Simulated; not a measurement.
# BaF6Cr, RPBE +U with spin-orbit coupling: a self-consistent calculation at fixed positions

Program: an electronic-structure code (development build), plane waves with its own PAW datasets. The cell matches entry 1525278 of the Crystallography Open Database, at 1.028 times its volume per atom.

## Input

Lengths are in Å, energies in eV and positions fractional. Keys for the starting density, mixing and convergence are left out.

```yaml
crystal:
  lattice:
    - [3.697964, 2.135019, 2.401053]
    - [-3.697964, 2.135019, 2.401053]
    - [0.0, -4.270038, 2.401053]
  atoms:
    - { symbol: Ba, position: [0.5, 0.5, 0.5] }
    - { symbol: F, position: [0.26, 0.897, 0.26] }
    - { symbol: F, position: [0.26, 0.26, 0.897] }
    - { symbol: F, position: [0.897, 0.26, 0.26] }
    - { symbol: F, position: [0.74, 0.103, 0.74] }
    - { symbol: F, position: [0.103, 0.74, 0.74] }
    - { symbol: F, position: [0.74, 0.74, 0.103] }
    - { symbol: Cr, position: [0.0, 0.0, 0.0], spin: 3, spin_axis: [0.0, -0.87165, 0.49013] }
kpoints:
  mp_grid: { grid: [4, 4, 4], shift: [0.5, 0.5, 0.5] }
magnetization:
  noncollinear: true
  spin_orbit: true
scf:
  occupations: { method: fermi_dirac }
hamiltonian:
  pseudopotentials: { kind: paw_fr }
  xc: rpbe
  hubbard:
    projectors: all-electron-ortho-atomic
    sites: [{ species: Cr, l: d, u_eff: 4.69 }]
basis:
  ecutwfc: 420
```

## Result

- Free energy: -14213.0523 eV per cell, -1776.6315 eV per atom (its zero depends on the PAW datasets)
- Energy extrapolated to zero smearing: -14213.0521 eV per cell
- Valence electrons: 66
- k-points at the start of the run: 20
- Spin: spinor wavefunctions
- Total spin moment of the cell: about (0.0, 0.4, 2.0) μB

Electrons near each atom are the smooth valence density's integral over a sphere (radii in Å: Ba 1.40, F 0.96, Cr 1.40). The spheres may overlap, only waves up to 11 Å⁻¹ are summed, and the values aren't ionic charges. The spin moments are the program's own, under a smooth weight round each atom that overlaps its neighbours', so an atom can show some of a neighbour's spin and they needn't add up to the total.

| Atom | Electrons | Spin moment (x, y, z), μB |
|---|---|---|
| Ba 1 | 7.31 | 0.00, 0.00, 0.00 |
| F 2 | 6.73 | 0.00, 0.02, 0.12 |
| F 3 | 6.74 | 0.00, 0.03, 0.14 |
| F 4 | 6.73 | 0.00, 0.02, 0.12 |
| F 5 | 6.73 | 0.00, 0.02, 0.12 |
| F 6 | 6.73 | 0.00, 0.02, 0.12 |
| F 7 | 6.74 | 0.00, 0.03, 0.14 |
| Cr 8 | 14.92 | 0.00, 0.36, 1.83 |

Eigenvalues of the Hubbard occupation matrices (spin and orbital together):

- Cr 8 3d: 0.12 0.13 0.17 0.28 0.28 0.29 0.35 0.36 0.97 0.98

Long-wave Fourier components of the smooth valence density, as its integral over the cell times exp(-iG·r), in electrons:

| h k l | d, Å | Re | Im |
|---|---|---|---|
| 1 0 0 | 4.787 | 13.8 | 0.00 |
| 0 1 0 | 4.787 | 13.8 | 0.00 |
| 0 0 1 | 4.787 | 13.8 | 0.00 |
| 1 -1 0 | 3.698 | 11.2 | 0.00 |
| 0 1 -1 | 3.698 | 11.2 | 0.00 |
| 1 0 -1 | 3.698 | 11.2 | 0.00 |
| 0 1 1 | 3.139 | 14.3 | 0.00 |
| 1 0 1 | 3.139 | 14.3 | 0.00 |
| 1 1 0 | 3.139 | 14.2 | 0.00 |
| 1 -1 1 | 2.926 | 15.1 | 0.00 |
| 1 -1 -1 | 2.926 | 15.1 | 0.00 |
| 1 1 -1 | 2.926 | 15.1 | 0.00 |
| 1 1 1 | 2.401 | -19.1 | 0.00 |
| 2 0 0 | 2.393 | -6.47 | 0.00 |

This state isn't known to be the ground state.
